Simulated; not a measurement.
# SCNH3, r2SCAN: a self-consistent calculation at fixed positions

Program: an electronic-structure code (development build), plane waves with its own PAW datasets. The system is an isolated atom, molecule or cluster in a periodic box.

## Input

Lengths are in Å, energies in eV and positions fractional. Keys for the starting density, mixing and convergence are left out.

```yaml
crystal:
  lattice:
    - [10.5519, 0.0, 0.0]
    - [0.0, 9.303199, 0.0]
    - [0.0, 0.0, 10.067634]
  atoms:
    - { symbol: S, position: [0.366722389, 0.446151652, 0.573150897], spin: 1.0 }
    - { symbol: C, position: [0.523371225, 0.533818935, 0.551891404], spin: 1.0 }
    - { symbol: "N", position: [0.550670356, 0.525711096, 0.405063309] }
    - { symbol: H, position: [0.588187415, 0.486524222, 0.606992418] }
    - { symbol: H, position: [0.57495045, 0.416479923, 0.393007582] }
    - { symbol: H, position: [0.633277611, 0.583520077, 0.398964357] }
kpoints:
  mp_grid: { grid: [1, 1, 1], shift: [0.0, 0.0, 0.0] }
magnetization:
  spin_polarized: true
scf:
  occupations: { method: gaussian, width: 0.0177 }
hamiltonian:
  pseudopotentials: { kind: paw }
  xc: r2scan
basis:
  ecutwfc: 500
```

## Result

- Free energy: -1587.1194 eV per cell, -264.5199 eV per atom (its zero depends on the PAW datasets)
- Energy extrapolated to zero smearing: -1587.1194 eV per cell
- Valence electrons: 18
- k-points at the start of the run: 1
- Spin: collinear
- Total spin moment of the cell: about 0.0 μB

Electrons near each atom are the smooth valence density's integral over a sphere (radii in Å: S 1.32, C 1.06, N 1.02, H 0.66). The spheres may overlap, only waves up to 11 Å⁻¹ are summed, and the values aren't ionic charges. The spin moments are the program's own, from other spheres that don't overlap.

| Atom | Electrons | Spin moment, μB |
|---|---|---|
| S 1 | 5.19 | 0.22 |
| C 2 | 4.16 | -0.09 |
| N 3 | 5.36 | -0.01 |
| H 4 | 1.01 | 0.00 |
| H 5 | 0.89 | -0.01 |
| H 6 | 0.96 | 0.00 |

Long-wave Fourier components of the smooth valence density, as its integral over the cell times exp(-iG·r), in electrons:

| h k l | d, Å | Re | Im |
|---|---|---|---|
| 1 0 0 | 10.552 | -14.4 | -0.75 |
| 0 0 1 | 10.068 | -14.7 | 0.40 |
| 0 1 0 | 9.303 | -16.2 | -0.30 |
| 1 0 1 | 7.284 | 14.5 | 0.89 |
| 1 0 -1 | 7.284 | 9.15 | 0.46 |
| 1 1 0 | 6.978 | 11.4 | 0.25 |
| 1 -1 0 | 6.978 | 14.8 | 0.67 |
| 0 1 1 | 6.833 | 14.3 | -0.04 |
| 0 1 -1 | 6.833 | 12.2 | 0.45 |
| 1 1 1 | 5.735 | -12.4 | -0.86 |
| 1 1 -1 | 5.735 | -6.34 | 0.41 |
| 1 -1 1 | 5.735 | -13.8 | -0.56 |
| 1 -1 -1 | 5.735 | -10.5 | -0.73 |
| 2 0 0 | 5.276 | 7.09 | -0.98 |

This state isn't known to be the ground state.
